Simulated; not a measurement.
# Gd2Cs2Cd2Se6, a composed functional: a self-consistent calculation at fixed positions

Program: an electronic-structure code (development build), plane waves with its own PAW datasets. The cell is a slab in vacuum. It was generated, and needn't be a real material.

## Input

Lengths are in Å, energies in eV and positions fractional. Keys for the starting density, mixing and convergence are left out.

```yaml
crystal:
  lattice:
    - [4.36163, 0.0, 0.0]
    - [2.232258, 8.105566, 0.0]
    - [0.0, 0.0, 21.358684]
  atoms:
    - { symbol: Gd, position: [0.990063, 0.985746, 0.188385] }
    - { symbol: Gd, position: [0.994373, 0.989897, 0.44938] }
    - { symbol: Cs, position: [0.741827, 0.52926, 0.063614] }
    - { symbol: Cs, position: [0.238817, 0.499624, 0.321044] }
    - { symbol: Cd, position: [0.466672, 0.088865, 0.057417] }
    - { symbol: Cd, position: [0.600772, 0.920515, 0.317497] }
    - { symbol: Se, position: [0.42337, 0.248602, 0.15752] }
    - { symbol: Se, position: [0.640044, 0.759866, 0.432566] }
    - { symbol: Se, position: [0.61881, 0.745376, 0.209089] }
    - { symbol: Se, position: [0.319287, 0.247787, 0.48599] }
    - { symbol: Se, position: [0.118193, 0.87088, 0.048111] }
    - { symbol: Se, position: [0.937672, 0.109159, 0.316716] }
kpoints:
  mp_grid: { grid: [4, 3, 1], shift: [0.0, 0.0, 0.0] }
magnetization:
  spin_polarized: false
scf:
  occupations: { method: gaussian, width: 0.0206 }
  lower_state_search: standard
hamiltonian:
  pseudopotentials: { kind: paw }
  xc: { exchange: r2scan, correlation: pbe }
basis:
  ecutwfc: 500
```

## Result

- Free energy: -79461.5213 eV per cell, -6621.7934 eV per atom (its zero depends on the PAW datasets)
- Energy extrapolated to zero smearing: -79461.5186 eV per cell
- Valence electrons: 190
- k-points at the start of the run: 7
- Spin: not polarised

Electrons near each atom are the smooth valence density's integral over a sphere (radii in Å: Gd 1.40, Cs 1.40, Cd 1.40, Se 1.40). The spheres may overlap, only waves up to 11 Å⁻¹ are summed, and the values aren't ionic charges.

| Atom | Electrons |
|---|---|
| Gd 1 | 15.69 |
| Gd 2 | 15.67 |
| Cs 3 | 6.69 |
| Cs 4 | 6.69 |
| Cd 5 | 18.65 |
| Cd 6 | 18.75 |
| Se 7 | 15.08 |
| Se 8 | 15.04 |
| Se 9 | 15.08 |
| Se 10 | 14.82 |
| Se 11 | 15.00 |
| Se 12 | 15.19 |

Long-wave Fourier components of the smooth valence density, as its integral over the cell times exp(-iG·r), in electrons:

| h k l | d, Å | Re | Im |
|---|---|---|---|
| 0 0 1 | 21.359 | -4.45 | -114 |
| 0 0 2 | 10.679 | 12.0 | -4.54 |
| 0 1 0 | 8.106 | 72.9 | 4.30 |
| 0 1 1 | 7.578 | 7.88 | -45.2 |
| 0 1 -1 | 7.578 | -8.50 | 44.0 |
| 0 0 3 | 7.120 | -8.80 | -39.7 |
| 0 1 2 | 6.457 | -9.42 | -5.67 |
| 0 1 -2 | 6.457 | 17.2 | -12.2 |
| 0 1 3 | 5.349 | 6.58 | -2.10 |
| 0 1 -3 | 5.349 | 9.14 | 29.7 |
| 0 0 4 | 5.340 | 15.6 | -3.57 |
| 0 1 4 | 4.459 | -4.31 | -4.97 |
| 0 1 -4 | 4.459 | 19.1 | 14.1 |
| 0 0 5 | 4.272 | -10.6 | -31.6 |

This state isn't known to be the ground state.
